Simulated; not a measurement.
# FeNi3N, PBE +U with spin-orbit coupling: a self-consistent calculation at fixed positions

Program: an electronic-structure code (development build), plane waves with its own PAW datasets. The cell is a known structure type with other elements put in, at an estimated volume. It was generated, and needn't be a real material.

## Input

Lengths are in Å, energies in eV and positions fractional. Keys for the starting density, mixing and convergence are left out.

```yaml
crystal:
  lattice:
    - [3.735216, 0.0, 0.0]
    - [0.0, 3.735216, 0.0]
    - [0.0, 0.0, 3.735216]
  atoms:
    - { symbol: Fe, position: [0.0, 0.0, 0.0], spin: 4, spin_axis: [-0.64037, -0.17957, -0.74678] }
    - { symbol: Ni, position: [0.0, 0.5, 0.5], spin: 2, spin_axis: [-0.64037, -0.17957, -0.74678] }
    - { symbol: Ni, position: [0.5, 0.0, 0.5], spin: 2, spin_axis: [-0.64037, -0.17957, -0.74678] }
    - { symbol: Ni, position: [0.5, 0.5, 0.0], spin: 2, spin_axis: [-0.64037, -0.17957, -0.74678] }
    - { symbol: "N", position: [0.5, 0.5, 0.5] }
kpoints:
  mp_grid: { grid: [5, 5, 5], shift: [0.0, 0.0, 0.0] }
magnetization:
  noncollinear: true
  spin_orbit: true
scf:
  occupations: { method: methfessel_paxton, width: 0.0347 }
hamiltonian:
  pseudopotentials: { kind: paw_fr }
  xc: pbe
  hubbard:
    projectors: all-electron-ortho-atomic
    sites:
      - { species: Fe, l: d, u_eff: 4.54 }
      - { species: Ni, l: d, u_eff: 2.37 }
basis:
  ecutwfc: 420
```

## Result

- Free energy: -22379.1443 eV per cell, -4475.8289 eV per atom (its zero depends on the PAW datasets)
- Energy extrapolated to zero smearing: -22379.1444 eV per cell
- Valence electrons: 75
- k-points at the start of the run: 63
- Spin: spinor wavefunctions
- Total spin moment of the cell: about (-0.1, -1.6, -3.9) μB

Electrons near each atom are the smooth valence density's integral over a sphere (radii in Å: Fe 1.40, Ni 1.38, N 1.02). The spheres may overlap, only waves up to 11 Å⁻¹ are summed, and the values aren't ionic charges. The spin moments are the program's own, under a smooth weight round each atom that overlaps its neighbours', so an atom can show some of a neighbour's spin and they needn't add up to the total.

| Atom | Electrons | Spin moment (x, y, z), μB |
|---|---|---|
| Fe 1 | 15.21 | -0.04, -1.24, -3.11 |
| Ni 2 | 18.39 | 0.00, -0.08, -0.20 |
| Ni 3 | 18.38 | 0.00, -0.08, -0.20 |
| Ni 4 | 18.38 | 0.00, -0.08, -0.20 |
| N 5 | 5.21 | 0.00, -0.04, -0.09 |

Eigenvalues of the Hubbard occupation matrices (spin and orbital together):

- Fe 1 3d: 0.07 0.10 0.11 0.11 0.97 0.99 0.99 0.99 1.00 1.00
- Ni 2 3d: 0.71 0.73 0.89 0.91 0.92 0.93 0.94 0.95 0.95 0.97
- Ni 3 3d: 0.71 0.73 0.89 0.91 0.92 0.93 0.94 0.95 0.95 0.97
- Ni 4 3d: 0.71 0.73 0.89 0.91 0.91 0.93 0.94 0.95 0.95 0.97

Long-wave Fourier components of the smooth valence density, as its integral over the cell times exp(-iG·r), in electrons:

| h k l | d, Å | Re | Im |
|---|---|---|---|
| 0 0 1 | 3.735 | -6.11 | 0.00 |
| 0 1 0 | 3.735 | -6.11 | 0.00 |
| 1 0 0 | 3.735 | -6.14 | 0.00 |
| 0 1 1 | 2.641 | 0.69 | 0.00 |
| 0 1 -1 | 2.641 | 0.53 | 0.00 |
| 1 0 1 | 2.641 | 0.58 | 0.00 |
| 1 0 -1 | 2.641 | 0.58 | 0.00 |
| 1 1 0 | 2.641 | 0.58 | 0.00 |
| 1 -1 0 | 2.641 | 0.58 | 0.00 |
| 1 1 1 | 2.156 | 40.1 | 0.00 |
| 1 1 -1 | 2.156 | 40.0 | 0.00 |
| 1 -1 1 | 2.156 | 40.0 | 0.00 |
| 1 -1 -1 | 2.156 | 40.1 | 0.00 |
| 0 0 2 | 1.868 | 39.3 | 0.00 |

This state isn't known to be the ground state.
